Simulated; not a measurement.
# Ge2O8Cd2Li4, r2SCAN: a self-consistent calculation at fixed positions

Program: an electronic-structure code (development build), plane waves with its own PAW datasets. The cell is strained, with displaced atoms. It was generated, and needn't be a real material.

## Input

Lengths are in Å, energies in eV and positions fractional. Keys for the starting density, mixing and convergence are left out.

```yaml
crystal:
  lattice:
    - [6.589419, 0.068029, -0.078509]
    - [0.056042, 5.360584, -0.018572]
    - [-0.060655, -0.017418, 5.174665]
  atoms:
    - { symbol: Ge, position: [0.517866, 0.185465, 0.015143] }
    - { symbol: Ge, position: [0.02391, 0.808388, 0.502463] }
    - { symbol: O, position: [0.490636, 0.206022, 0.403112] }
    - { symbol: O, position: [0.999456, 0.825796, 0.858274] }
    - { symbol: O, position: [0.292136, 0.304906, 0.903003] }
    - { symbol: O, position: [0.221906, 0.660128, 0.395427] }
    - { symbol: O, position: [0.715937, 0.332127, 0.912904] }
    - { symbol: O, position: [0.78477, 0.677662, 0.377911] }
    - { symbol: Cd, position: [0.993593, 0.189256, 0.985591] }
    - { symbol: Cd, position: [0.499141, 0.813377, 0.4842] }
    - { symbol: Li, position: [0.24801, 0.354417, 0.523145] }
    - { symbol: Li, position: [0.267366, 0.674161, 0.043825] }
    - { symbol: Li, position: [0.743278, 0.336462, 0.519413] }
    - { symbol: Li, position: [0.768769, 0.683555, 0.989037] }
    - { symbol: O, position: [0.019335, 0.143452, 0.432434] }
    - { symbol: O, position: [0.479335, 0.813495, 0.922904] }
kpoints:
  mp_grid: { grid: [3, 4, 4], shift: [0.5, 0.0, 0.0] }
magnetization:
  spin_polarized: false
scf:
  occupations: { method: fermi_dirac }
  lower_state_search: "off"
hamiltonian:
  pseudopotentials: { kind: paw }
  xc: r2scan
basis:
  ecutwfc: 500
```

## Result

- Free energy: -30518.3736 eV per cell, -1907.3984 eV per atom (its zero depends on the PAW datasets)
- Energy extrapolated to zero smearing: -30518.3736 eV per cell
- Valence electrons: 128
- k-points at the start of the run: 26
- Spin: not polarised

Electrons near each atom are the smooth valence density's integral over a sphere (radii in Å: Ge 1.40, O 0.95, Cd 1.40, Li 1.40). The spheres may overlap, only waves up to 11 Å⁻¹ are summed, and the values aren't ionic charges.

| Atom | Electrons |
|---|---|
| Ge 1 | 14.57 |
| Ge 2 | 14.86 |
| O 3 | 5.68 |
| O 4 | 5.77 |
| O 5 | 5.83 |
| O 6 | 5.97 |
| O 7 | 5.92 |
| O 8 | 5.75 |
| Cd 9 | 19.02 |
| Cd 10 | 18.94 |
| Li 11 | 4.18 |
| Li 12 | 4.11 |
| Li 13 | 3.47 |
| Li 14 | 3.75 |
| O 15 | 5.71 |
| O 16 | 5.65 |

Long-wave Fourier components of the smooth valence density, as the integral over the cell of the density times exp(-iG·r), in electrons:

| h k l | d, Å | Re | Im |
|---|---|---|---|
| 1 0 0 | 6.587 | -0.62 | -1.64 |
| 0 1 0 | 5.360 | 17.0 | 0.42 |
| 0 0 1 | 5.173 | -0.43 | -0.70 |
| 1 1 0 | 4.200 | 4.23 | -4.91 |
| 1 0 -1 | 4.116 | 4.61 | 0.41 |
| 1 -1 0 | 4.116 | -0.94 | 3.59 |
| 1 0 1 | 4.023 | 4.41 | 8.44 |
| 0 1 -1 | 3.734 | -2.96 | -40.9 |
| 0 1 1 | 3.710 | 3.11 | -38.7 |
| 2 0 0 | 3.293 | 41.2 | -1.64 |
| 1 1 -1 | 3.293 | 2.79 | -4.32 |
| 1 -1 -1 | 3.236 | 1.80 | -1.51 |
| 1 1 1 | 3.229 | 4.52 | 1.70 |
| 1 -1 1 | 3.206 | 2.41 | 4.25 |

This state isn't known to be the ground state.
